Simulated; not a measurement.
# As3, r2SCAN: a self-consistent calculation at fixed positions

Program: an electronic-structure code (development build), plane waves with its own PAW datasets. The cell is a crystal's, with a point defect. It was generated, and needn't be a real material.

## Input

Lengths are in Å, energies in eV and positions fractional. Keys for the starting density, mixing and convergence are left out.

```yaml
crystal:
  lattice:
    - [4.204181, 0.030892, -0.02959]
    - [0.030892, 4.222807, 0.019981]
    - [-0.02959, 0.019981, 4.28133]
  atoms:
    - { symbol: As, position: [0.979099, 0.472179, 0.4579] }
    - { symbol: As, position: [0.438577, 0.028364, 0.528044] }
    - { symbol: As, position: [0.58026, 0.48262, 0.145349] }
kpoints:
  mp_grid: { grid: [4, 4, 4], shift: [0.0, 0.0, 0.0] }
magnetization:
  spin_polarized: false
scf:
  occupations: { method: fermi_dirac, width: 0.0341 }
  lower_state_search: "off"
hamiltonian:
  pseudopotentials: { kind: paw }
  xc: r2scan
basis:
  ecutwfc: 500
```

## Result

- Free energy: -14591.5980 eV per cell, -4863.8660 eV per atom (its zero depends on the PAW datasets)
- Energy extrapolated to zero smearing: -14591.5927 eV per cell
- Valence electrons: 45
- k-points at the start of the run: 36
- Spin: not polarised

Electrons near each atom are the smooth valence density's integral over a sphere (radii in Å: As 1.40). The spheres may overlap, only waves up to 11 Å⁻¹ are summed, and the values aren't ionic charges.

| Atom | Electrons |
|---|---|
| As 1 | 14.18 |
| As 2 | 13.79 |
| As 3 | 14.15 |

Long-wave Fourier components of the smooth valence density, as its integral over the cell times exp(-iG·r), in electrons:

| h k l | d, Å | Re | Im |
|---|---|---|---|
| 0 0 1 | 4.281 | -16.1 | -10.5 |
| 0 1 0 | 4.222 | -11.9 | -5.49 |
| 1 0 0 | 4.204 | -9.61 | 2.84 |
| 1 0 -1 | 3.021 | -10.7 | 2.63 |
| 0 1 1 | 3.021 | -7.27 | 15.0 |
| 1 1 0 | 3.001 | -10.1 | -8.95 |
| 0 1 -1 | 2.992 | -5.22 | -9.40 |
| 1 0 1 | 2.978 | -1.06 | 8.07 |
| 1 -1 0 | 2.957 | -10.2 | -10.6 |
| 1 1 -1 | 2.461 | 24.3 | 7.90 |
| 1 1 1 | 2.454 | 18.0 | -3.38 |
| 1 -1 -1 | 2.452 | 22.9 | 5.77 |
| 1 -1 1 | 2.414 | 16.5 | -3.37 |
| 0 0 2 | 2.140 | 11.7 | -6.13 |

This state isn't known to be the ground state.
